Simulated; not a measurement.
# ClLuO4As2, PBEsol with spin-orbit coupling: a self-consistent calculation at fixed positions

Program: an electronic-structure code (development build), plane waves with its own PAW datasets. The cell is a known structure type with other elements put in, at an estimated volume, with no exact symmetry. It was generated, and needn't be a real material.

## Input

Lengths are in Å, energies in eV and positions fractional. Keys for the starting density, mixing and convergence are left out.

```yaml
crystal:
  lattice:
    - [3.7751337, -0.02605713, -0.0554127]
    - [-0.02605713, 3.7198507, -0.04334478]
    - [-0.12835625, -0.10040315, 8.53454177]
  atoms:
    - { symbol: Cl, position: [0.981754, 0.985502, 0.494827] }
    - { symbol: Lu, position: [0.993989, 0.002681, 0.99296] }
    - { symbol: O, position: [0.4972, 0.996691, 0.849648] }
    - { symbol: O, position: [0.005375, 0.520978, 0.849831] }
    - { symbol: O, position: [0.501303, 0.012681, 0.152674] }
    - { symbol: O, position: [0.994836, 0.500448, 0.149029] }
    - { symbol: As, position: [0.494431, 0.496336, 0.716474] }
    - { symbol: As, position: [0.507349, 0.490974, 0.279962] }
kpoints:
  mp_grid: { grid: [5, 5, 2], shift: [0.0, 0.0, 0.0] }
magnetization:
  noncollinear: true
  spin_orbit: true
scf:
  occupations: { method: fermi_dirac }
hamiltonian:
  pseudopotentials: { kind: paw_fr }
  xc: pbesol
basis:
  ecutwfc: 420
```

## Result

- Free energy: -27561.6649 eV per cell, -3445.2081 eV per atom (its zero depends on the PAW datasets)
- Energy extrapolated to zero smearing: -27561.6577 eV per cell
- Valence electrons: 86
- k-points at the start of the run: 26
- Spin: spinor wavefunctions, with every site's spin moment under 0.01 μB

Electrons near each atom are the smooth valence density's integral over a sphere (radii in Å: Cl 1.28, Lu 1.40, O 0.95, As 1.40). The spheres may overlap, only waves up to 11 Å⁻¹ are summed, and the values aren't ionic charges.

| Atom | Electrons |
|---|---|
| Cl 1 | 6.11 |
| Lu 2 | 23.19 |
| O 3 | 5.63 |
| O 4 | 5.63 |
| O 5 | 5.62 |
| O 6 | 5.61 |
| As 7 | 13.55 |
| As 8 | 13.62 |

Long-wave Fourier components of the smooth valence density, as its integral over the cell times exp(-iG·r), in electrons:

| h k l | d, Å | Re | Im |
|---|---|---|---|
| 0 0 1 | 8.530 | 25.1 | 0.71 |
| 0 0 2 | 4.265 | -3.12 | 1.64 |
| 1 0 0 | 3.774 | 1.66 | 1.32 |
| 0 1 0 | 3.719 | 1.66 | -0.41 |
| 1 0 -1 | 3.490 | 17.7 | -0.63 |
| 0 1 -1 | 3.439 | 19.8 | -1.03 |
| 1 0 1 | 3.413 | 19.9 | 0.97 |
| 0 1 1 | 3.380 | 17.3 | 0.39 |
| 1 0 -2 | 2.869 | 37.7 | -1.09 |
| 0 0 3 | 2.843 | 7.61 | 2.35 |
| 0 1 -2 | 2.837 | 37.8 | -1.56 |
| 1 0 2 | 2.785 | 36.9 | 2.86 |
| 0 1 2 | 2.771 | 35.5 | 2.71 |
| 1 -1 0 | 2.668 | 20.6 | -0.71 |

This state isn't known to be the ground state.
